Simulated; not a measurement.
# F4Cu4O4H4, PBE: a self-consistent calculation at fixed positions

Program: an electronic-structure code (development build), plane waves with its own PAW datasets. The cell matches entry 8103809 of the Crystallography Open Database, at 1.023 times its volume per atom.

## Input

Lengths are in Å, energies in eV and positions fractional. Keys for the starting density, mixing and convergence are left out.

```yaml
crystal:
  lattice:
    - [5.34109633, 0.0, 0.0]
    - [0.0, 6.42422755, 0.0]
    - [-1.98934428, 0.0, 4.70944444]
  atoms:
    - { symbol: F, position: [0.3721, 0.38357, 0.7381] }
    - { symbol: F, position: [0.1279, 0.88357, 0.2619] }
    - { symbol: F, position: [0.6279, 0.61643, 0.2619] }
    - { symbol: F, position: [0.8721, 0.11643, 0.7381] }
    - { symbol: Cu, position: [0.25725, 0.1225, 0.99112], spin: 5.0 }
    - { symbol: Cu, position: [0.24275, 0.6225, 0.00888], spin: 0.11 }
    - { symbol: Cu, position: [0.74275, 0.8775, 0.00888], spin: 5.0 }
    - { symbol: Cu, position: [0.75725, 0.3775, 0.99112], spin: 0.11 }
    - { symbol: O, position: [0.1611, 0.36452, 0.1783] }
    - { symbol: O, position: [0.3389, 0.86452, 0.8217] }
    - { symbol: O, position: [0.8389, 0.63548, 0.8217] }
    - { symbol: O, position: [0.6611, 0.13548, 0.1783] }
    - { symbol: H, position: [0.198, 0.369, 0.337] }
    - { symbol: H, position: [0.302, 0.869, 0.663] }
    - { symbol: H, position: [0.802, 0.631, 0.663] }
    - { symbol: H, position: [0.698, 0.131, 0.337] }
kpoints:
  mp_grid: { grid: [4, 3, 4], shift: [0.5, 0.0, 0.0] }
magnetization:
  spin_polarized: true
scf:
  occupations: { method: fermi_dirac }
  lower_state_search: "off"
hamiltonian:
  pseudopotentials: { kind: paw }
  xc: pbe
basis:
  ecutwfc: 420
```

## Result

- Free energy: -32055.8419 eV per cell, -2003.4901 eV per atom (its zero depends on the PAW datasets)
- Valence electrons: 132
- Spin: collinear
- Total spin moment of the cell: about 0.0 μB

Electrons near each atom are the smooth valence density's integral over a sphere (radii in Å: F 0.96, Cu 1.40, O 0.95, H 0.66). The spheres may overlap, only waves up to 11 Å⁻¹ are summed, and the values aren't ionic charges. The spin moments are the program's own, from other spheres that don't overlap.

| Atom | Electrons | Spin moment, μB |
|---|---|---|
| F 1 | 6.68 | 0.07 |
| F 2 | 6.68 | -0.07 |
| F 3 | 6.68 | 0.07 |
| F 4 | 6.68 | -0.07 |
| Cu 5 | 18.79 | -0.64 |
| Cu 6 | 18.79 | 0.64 |
| Cu 7 | 18.79 | -0.64 |
| Cu 8 | 18.79 | 0.64 |
| O 9 | 6.08 | 0.02 |
| O 10 | 6.08 | -0.02 |
| O 11 | 6.08 | 0.02 |
| O 12 | 6.08 | -0.02 |
| H 13 | 1.80 | 0.00 |
| H 14 | 1.80 | 0.00 |
| H 15 | 1.80 | 0.00 |
| H 16 | 1.80 | 0.00 |

Long-wave Fourier components of the smooth valence density, as its integral over the cell times exp(-iG·r), in electrons:

| h k l | d, Å | Re | Im |
|---|---|---|---|
| 0 0 1 | 4.709 | 72.5 | 0.00 |
| 1 1 0 | 3.906 | 2.92 | 0.00 |
| 1 -1 0 | 3.906 | 2.92 | 0.00 |
| 0 1 1 | 3.798 | 3.34 | 0.00 |
| 0 1 -1 | 3.798 | -3.34 | 0.00 |
| 1 1 -1 | 3.603 | -6.73 | 0.00 |
| 1 -1 -1 | 3.603 | -6.73 | 0.00 |
| 0 2 0 | 3.212 | 1.68 | 0.00 |
| 1 2 0 | 2.690 | -24.2 | 0.00 |
| 1 -2 0 | 2.690 | 24.2 | 0.00 |
| 0 2 1 | 2.654 | 0.68 | 0.00 |
| 0 2 -1 | 2.654 | 0.68 | 0.00 |
| 2 0 -1 | 2.643 | -21.5 | 0.00 |
| 1 1 1 | 2.633 | -4.35 | 0.00 |

This state isn't known to be the ground state.
